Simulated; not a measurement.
# Ru3TbB2, a composed functional: a self-consistent calculation at fixed positions

Program: an electronic-structure code (development build), plane waves with its own PAW datasets. The cell is a known structure type with other elements put in, at an estimated volume. It was generated, and needn't be a real material.

## Input

Lengths are in Å, energies in eV and positions fractional. Keys for the starting density, mixing and convergence are left out.

```yaml
crystal:
  lattice:
    - [2.74293354, 4.75089452, 0.0]
    - [-2.74293354, 4.75089452, 0.0]
    - [0.0, 0.0, 3.02571477]
  atoms:
    - { symbol: Ru, position: [0.5, 0.5, 0.5] }
    - { symbol: Ru, position: [0.5, 0.0, 0.5] }
    - { symbol: Ru, position: [0.0, 0.5, 0.5] }
    - { symbol: Tb, position: [0.0, 0.0, 0.0] }
    - { symbol: B, position: [0.3333, 0.3334, 0.0] }
    - { symbol: B, position: [0.6666, 0.6667, 0.0] }
kpoints:
  mp_grid: { grid: [4, 4, 6], shift: [0.0, 0.0, 0.0] }
magnetization:
  spin_polarized: false
scf:
  occupations: { method: fermi_dirac, width: 0.1156 }
  lower_state_search: "off"
hamiltonian:
  pseudopotentials: { kind: paw }
  xc: { exchange: { b88: 0.9, rpw86: 0.1 }, correlation: lda }
basis:
  ecutwfc: 420
```

## Result

- Free energy: -28211.0274 eV per cell, -4701.8379 eV per atom (its zero depends on the PAW datasets)
- Energy extrapolated to zero smearing: -28210.6167 eV per cell
- Valence electrons: 73
- k-points at the start of the run: 28
- Spin: not polarised

Electrons near each atom are the smooth valence density's integral over a sphere (radii in Å: Ru 1.40, Tb 1.40, B 1.15). The spheres may overlap, only waves up to 11 Å⁻¹ are summed, and the values aren't ionic charges.

| Atom | Electrons |
|---|---|
| Ru 1 | 15.54 |
| Ru 2 | 15.54 |
| Ru 3 | 15.54 |
| Tb 4 | 17.01 |
| B 5 | 3.19 |
| B 6 | 3.19 |

Long-wave Fourier components of the smooth valence density, as its integral over the cell times exp(-iG·r), in electrons:

| h k l | d, Å | Re | Im |
|---|---|---|---|
| 0 0 1 | 3.026 | -14.7 | 0.00 |
| 1 -1 0 | 2.743 | 4.22 | 0.00 |
| 1 2 0 | 2.743 | 4.22 | 0.00 |
| 2 1 0 | 2.743 | 4.22 | 0.00 |
| 0 1 1 | 2.552 | 17.3 | 0.00 |
| 0 1 -1 | 2.552 | 17.3 | 0.00 |
| 1 0 1 | 2.552 | 17.3 | 0.00 |
| 1 0 -1 | 2.552 | 17.3 | 0.00 |
| 1 1 1 | 2.552 | 17.3 | 0.00 |
| 1 1 -1 | 2.552 | 17.3 | 0.00 |
| 0 2 0 | 2.375 | 30.9 | 0.00 |
| 2 0 0 | 2.375 | 30.9 | 0.00 |
| 2 2 0 | 2.375 | 30.9 | 0.00 |
| 1 -1 1 | 2.032 | 15.0 | 0.00 |

A later search on this cell and these settings reached a state 2.3 meV per atom lower, so the state above isn't the ground state.
